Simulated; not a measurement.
# BCu4P3, PBE: a self-consistent calculation at fixed positions

Program: an electronic-structure code (development build), plane waves with its own PAW datasets. The cell is a known structure type with other elements put in, at an estimated volume. It was generated, and needn't be a real material.

## Input

Lengths are in Å, energies in eV and positions fractional. Keys for the starting density, mixing and convergence are left out.

```yaml
crystal:
  lattice:
    - [3.794463, 0.0, 0.0]
    - [0.0, 3.794463, 0.0]
    - [0.0, 0.0, 6.956625]
  atoms:
    - { symbol: B, position: [0.0, 0.0, 0.5] }
    - { symbol: Cu, position: [0.5, 0.0, 0.17411] }
    - { symbol: Cu, position: [0.0, 0.5, 0.17411] }
    - { symbol: Cu, position: [0.5, 0.0, 0.82589] }
    - { symbol: Cu, position: [0.0, 0.5, 0.82589] }
    - { symbol: P, position: [0.0, 0.0, 0.0] }
    - { symbol: P, position: [0.5, 0.5, 0.3508] }
    - { symbol: P, position: [0.5, 0.5, 0.6492] }
kpoints:
  mp_grid: { grid: [5, 5, 3], shift: [0.5, 0.5, 0.0] }
magnetization:
  spin_polarized: false
scf:
  occupations: { method: fermi_dirac, width: 0.0202 }
  lower_state_search: "off"
hamiltonian:
  pseudopotentials: { kind: paw }
  xc: pbe
basis:
  ecutwfc: 420
```

## Result

- Free energy: -28919.1700 eV per cell, -3614.8963 eV per atom (its zero depends on the PAW datasets)
- Energy extrapolated to zero smearing: -28919.1655 eV per cell
- Valence electrons: 94
- k-points at the start of the run: 12
- Spin: not polarised

Electrons near each atom are the smooth valence density's integral over a sphere (radii in Å: B 1.15, Cu 1.40, P 1.39). The spheres may overlap, only waves up to 11 Å⁻¹ are summed, and the values aren't ionic charges.

| Atom | Electrons |
|---|---|
| B 1 | 2.04 |
| Cu 2 | 19.27 |
| Cu 3 | 19.27 |
| Cu 4 | 19.27 |
| Cu 5 | 19.27 |
| P 6 | 5.46 |
| P 7 | 5.11 |
| P 8 | 5.11 |

Long-wave Fourier components of the smooth valence density, as its integral over the cell times exp(-iG·r), in electrons:

| h k l | d, Å | Re | Im |
|---|---|---|---|
| 0 0 1 | 6.957 | 29.6 | 0.00 |
| 0 1 0 | 3.795 | -0.85 | 0.00 |
| 1 0 0 | 3.795 | -0.85 | 0.00 |
| 0 0 2 | 3.478 | -33.3 | 0.00 |
| 0 1 1 | 3.331 | 3.30 | 0.00 |
| 0 1 -1 | 3.331 | 3.30 | 0.00 |
| 1 0 1 | 3.331 | 3.30 | 0.00 |
| 1 0 -1 | 3.331 | 3.30 | 0.00 |
| 1 1 0 | 2.683 | -50.1 | 0.00 |
| 1 -1 0 | 2.683 | -50.1 | 0.00 |
| 0 1 2 | 2.564 | 2.75 | 0.00 |
| 0 1 -2 | 2.564 | 2.75 | 0.00 |
| 1 0 2 | 2.564 | 2.75 | 0.00 |
| 1 0 -2 | 2.564 | 2.75 | 0.00 |

This state isn't known to be the ground state.
